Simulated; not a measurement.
# Co2Ga4Si8, PBE: a self-consistent calculation at fixed positions

Program: an electronic-structure code (development build), plane waves with its own PAW datasets. The cell is a known structure type with other elements put in, at an estimated volume. It was generated, and needn't be a real material.

## Input

Lengths are in Å, energies in eV and positions fractional. Keys for the starting density, mixing and convergence are left out.

```yaml
crystal:
  lattice:
    - [0.0, 4.787529, 4.787529]
    - [4.787529, 0.0, 4.787529]
    - [4.787529, 4.787529, 0.0]
  atoms:
    - { symbol: Co, position: [0.125, 0.125, 0.125] }
    - { symbol: Co, position: [0.875, 0.875, 0.875] }
    - { symbol: Ga, position: [0.5, 0.5, 0.5] }
    - { symbol: Ga, position: [0.0, 0.5, 0.5] }
    - { symbol: Ga, position: [0.5, 0.5, 0.0] }
    - { symbol: Ga, position: [0.5, 0.0, 0.5] }
    - { symbol: Si, position: [0.2601, 0.2601, 0.2601] }
    - { symbol: Si, position: [0.2803, 0.7399, 0.7399] }
    - { symbol: Si, position: [0.2601, 0.2601, 0.7197] }
    - { symbol: Si, position: [0.7399, 0.2803, 0.7399] }
    - { symbol: Si, position: [0.7197, 0.2601, 0.2601] }
    - { symbol: Si, position: [0.7399, 0.7399, 0.7399] }
    - { symbol: Si, position: [0.2601, 0.7197, 0.2601] }
    - { symbol: Si, position: [0.7399, 0.7399, 0.2803] }
kpoints:
  mp_grid: { grid: [3, 3, 3], shift: [0.0, 0.0, 0.0] }
magnetization:
  spin_polarized: false
scf:
  occupations: { method: fermi_dirac, width: 0.0179 }
  lower_state_search: "off"
hamiltonian:
  pseudopotentials: { kind: paw }
  xc: pbe
basis:
  ecutwfc: 420
```

## Result

- Free energy: -30459.8743 eV per cell, -2175.7053 eV per atom (its zero depends on the PAW datasets)
- Energy extrapolated to zero smearing: -30459.8669 eV per cell
- Valence electrons: 118
- k-points at the start of the run: 4
- Spin: not polarised

Electrons near each atom are the smooth valence density's integral over a sphere (radii in Å: Co 1.39, Ga 1.40, Si 1.40). The spheres may overlap, only waves up to 11 Å⁻¹ are summed, and the values aren't ionic charges.

| Atom | Electrons |
|---|---|
| Co 1 | 16.91 |
| Co 2 | 16.91 |
| Ga 3 | 13.01 |
| Ga 4 | 13.01 |
| Ga 5 | 13.01 |
| Ga 6 | 13.01 |
| Si 7 | 3.59 |
| Si 8 | 3.59 |
| Si 9 | 3.59 |
| Si 10 | 3.59 |
| Si 11 | 3.59 |
| Si 12 | 3.59 |
| Si 13 | 3.59 |
| Si 14 | 3.59 |

Long-wave Fourier components of the smooth valence density, as its integral over the cell times exp(-iG·r), in electrons:

| h k l | d, Å | Re | Im |
|---|---|---|---|
| 0 0 1 | 5.528 | -3.12 | 0.00 |
| 0 1 0 | 5.528 | -3.12 | 0.00 |
| 1 0 0 | 5.528 | -3.12 | 0.00 |
| 1 1 1 | 5.528 | 3.12 | 0.00 |
| 0 1 -1 | 3.385 | 27.0 | 0.00 |
| 1 0 -1 | 3.385 | 27.0 | 0.00 |
| 1 1 2 | 3.385 | -27.0 | 0.00 |
| 1 -1 0 | 3.385 | 27.0 | 0.00 |
| 1 2 1 | 3.385 | -27.0 | 0.00 |
| 2 1 1 | 3.385 | -27.0 | 0.00 |
| 0 1 2 | 2.887 | -35.1 | 0.00 |
| 0 2 1 | 2.887 | -35.1 | 0.00 |
| 1 0 2 | 2.887 | -35.1 | 0.00 |
| 1 1 -1 | 2.887 | 35.1 | 0.00 |

This state isn't known to be the ground state.
